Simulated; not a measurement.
# Ba2CuBrO2, RPBE with spin-orbit coupling: a self-consistent calculation at fixed positions

Program: an electronic-structure code (development build), plane waves with its own PAW datasets. The cell is strained, with displaced atoms. It was generated, and needn't be a real material.

## Input

Lengths are in Å, energies in eV and positions fractional. Keys for the starting density, mixing and convergence are left out.

```yaml
crystal:
  lattice:
    - [4.308163, -0.007047, -0.020937]
    - [-2.160184, 3.92993, 0.008355]
    - [-2.204071, 1.306738, 9.291717]
  atoms:
    - { symbol: Ba, position: [0.757225, 0.267418, 0.23957] }
    - { symbol: Ba, position: [0.228592, 0.752382, 0.749752] }
    - { symbol: Cu, position: [0.534081, 0.532329, 0.514108], spin: 1, spin_axis: [-0.22867, 0.13557, 0.96402] }
    - { symbol: Br, position: [0.014879, 0.006143, 0.991675] }
    - { symbol: O, position: [0.41373, 0.568875, 0.303186] }
    - { symbol: O, position: [0.538791, 0.410697, 0.684974] }
kpoints:
  mp_grid: { grid: [5, 5, 2], shift: [0.5, 0.5, 0.0] }
magnetization:
  noncollinear: true
  spin_orbit: true
scf:
  occupations: { method: fermi_dirac }
hamiltonian:
  pseudopotentials: { kind: paw_fr }
  xc: rpbe
basis:
  ecutwfc: 420
```

## Result

- Free energy: -22493.4690 eV per cell, -3748.9115 eV per atom (its zero depends on the PAW datasets)
- Energy extrapolated to zero smearing: -22493.4690 eV per cell
- Valence electrons: 58
- k-points at the start of the run: 50
- Spin: spinor wavefunctions, with every site's spin moment under 0.01 μB

Electrons near each atom are the smooth valence density's integral over a sphere (radii in Å: Ba 1.40, Cu 1.40, Br 1.40, O 0.95). The spheres may overlap, only waves up to 11 Å⁻¹ are summed, and the values aren't ionic charges.

| Atom | Electrons |
|---|---|
| Ba 1 | 7.41 |
| Ba 2 | 7.41 |
| Cu 3 | 19.57 |
| Br 4 | 6.15 |
| O 5 | 5.61 |
| O 6 | 5.81 |

Long-wave Fourier components of the smooth valence density, as its integral over the cell times exp(-iG·r), in electrons:

| h k l | d, Å | Re | Im |
|---|---|---|---|
| 0 0 1 | 9.282 | -15.6 | 1.78 |
| 0 0 2 | 4.641 | 1.15 | -3.83 |
| 0 1 0 | 3.889 | -21.1 | 2.53 |
| 0 1 1 | 3.778 | 17.4 | -3.44 |
| 1 -1 -1 | 3.752 | -22.3 | -2.19 |
| 1 0 0 | 3.733 | -20.0 | 1.61 |
| 1 0 -1 | 3.649 | 17.1 | -1.90 |
| 1 -1 0 | 3.642 | 16.7 | -0.83 |
| 0 1 -1 | 3.422 | 26.1 | -2.96 |
| 1 -1 -2 | 3.335 | 27.2 | 2.26 |
| 1 0 1 | 3.303 | 25.7 | -4.03 |
| 0 1 2 | 3.207 | -7.59 | 6.22 |
| 1 0 -2 | 3.137 | -8.84 | 0.27 |
| 1 -1 1 | 3.117 | -6.83 | 2.04 |

This state isn't known to be the ground state.
